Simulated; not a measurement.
# Ca2In4P4, PBEsol with spin-orbit coupling: a self-consistent calculation at fixed positions

Program: an electronic-structure code (development build), plane waves with its own PAW datasets. The cell matches entry 2017323 of the Crystallography Open Database, at 1.013 times its volume per atom.

## Input

Lengths are in Å, energies in eV and positions fractional. Keys for the starting density, mixing and convergence are left out.

```yaml
crystal:
  lattice:
    - [2.019915, 3.498591, 0.0]
    - [-2.019915, 3.498591, 0.0]
    - [0.0, 0.0, 17.485171]
  atoms:
    - { symbol: Ca, position: [0.0, 0.0, 0.5] }
    - { symbol: Ca, position: [0.0, 0.0, 0.0] }
    - { symbol: In, position: [0.6667, 0.6666, 0.32934] }
    - { symbol: In, position: [0.3334, 0.3333, 0.82934] }
    - { symbol: In, position: [0.6667, 0.6666, 0.17066] }
    - { symbol: In, position: [0.3333, 0.3333, 0.67066] }
    - { symbol: P, position: [0.3333, 0.3334, 0.39679] }
    - { symbol: P, position: [0.6666, 0.6667, 0.89679] }
    - { symbol: P, position: [0.3333, 0.3334, 0.10321] }
    - { symbol: P, position: [0.6667, 0.6667, 0.60321] }
kpoints:
  mp_grid: { grid: [5, 5, 1], shift: [0.0, 0.0, 0.0] }
magnetization:
  noncollinear: true
  spin_orbit: true
scf:
  occupations: { method: fermi_dirac }
hamiltonian:
  pseudopotentials: { kind: paw_fr }
  xc: pbesol
basis:
  ecutwfc: 420
```

## Result

- Free energy: -28662.8746 eV per cell, -2866.2875 eV per atom (its zero depends on the PAW datasets)
- Energy extrapolated to zero smearing: -28662.8704 eV per cell
- Valence electrons: 92
- k-points at the start of the run: 9
- Spin: spinor wavefunctions, with every site's spin moment under 0.01 μB

Electrons near each atom are the smooth valence density's integral over a sphere (radii in Å: Ca 1.40, In 1.40, P 1.39). The spheres may overlap, only waves up to 11 Å⁻¹ are summed, and the values aren't ionic charges.

| Atom | Electrons |
|---|---|
| Ca 1 | 8.46 |
| Ca 2 | 8.46 |
| In 3 | 11.52 |
| In 4 | 11.52 |
| In 5 | 11.52 |
| In 6 | 11.52 |
| P 7 | 4.53 |
| P 8 | 4.53 |
| P 9 | 4.53 |
| P 10 | 4.53 |

Long-wave Fourier components of the smooth valence density, as its integral over the cell times exp(-iG·r), in electrons:

| h k l | d, Å | Re | Im |
|---|---|---|---|
| 0 0 2 | 8.743 | -3.06 | 0.00 |
| 0 0 4 | 4.371 | -12.2 | 0.00 |
| 0 1 0 | 3.499 | -9.47 | 0.00 |
| 1 1 0 | 3.499 | -9.46 | 0.00 |
| 1 0 0 | 3.499 | -9.46 | 0.00 |
| 0 1 1 | 3.431 | 20.6 | 0.01 |
| 0 1 -1 | 3.431 | -20.6 | -0.01 |
| 1 1 1 | 3.431 | -20.6 | 0.00 |
| 1 1 -1 | 3.431 | 20.6 | 0.01 |
| 1 0 1 | 3.431 | 20.6 | 0.00 |
| 1 0 -1 | 3.431 | -20.6 | 0.01 |
| 0 1 2 | 3.248 | 19.5 | 0.00 |
| 0 1 -2 | 3.248 | 19.5 | 0.00 |
| 1 1 2 | 3.248 | 19.5 | 0.01 |

This state isn't known to be the ground state.
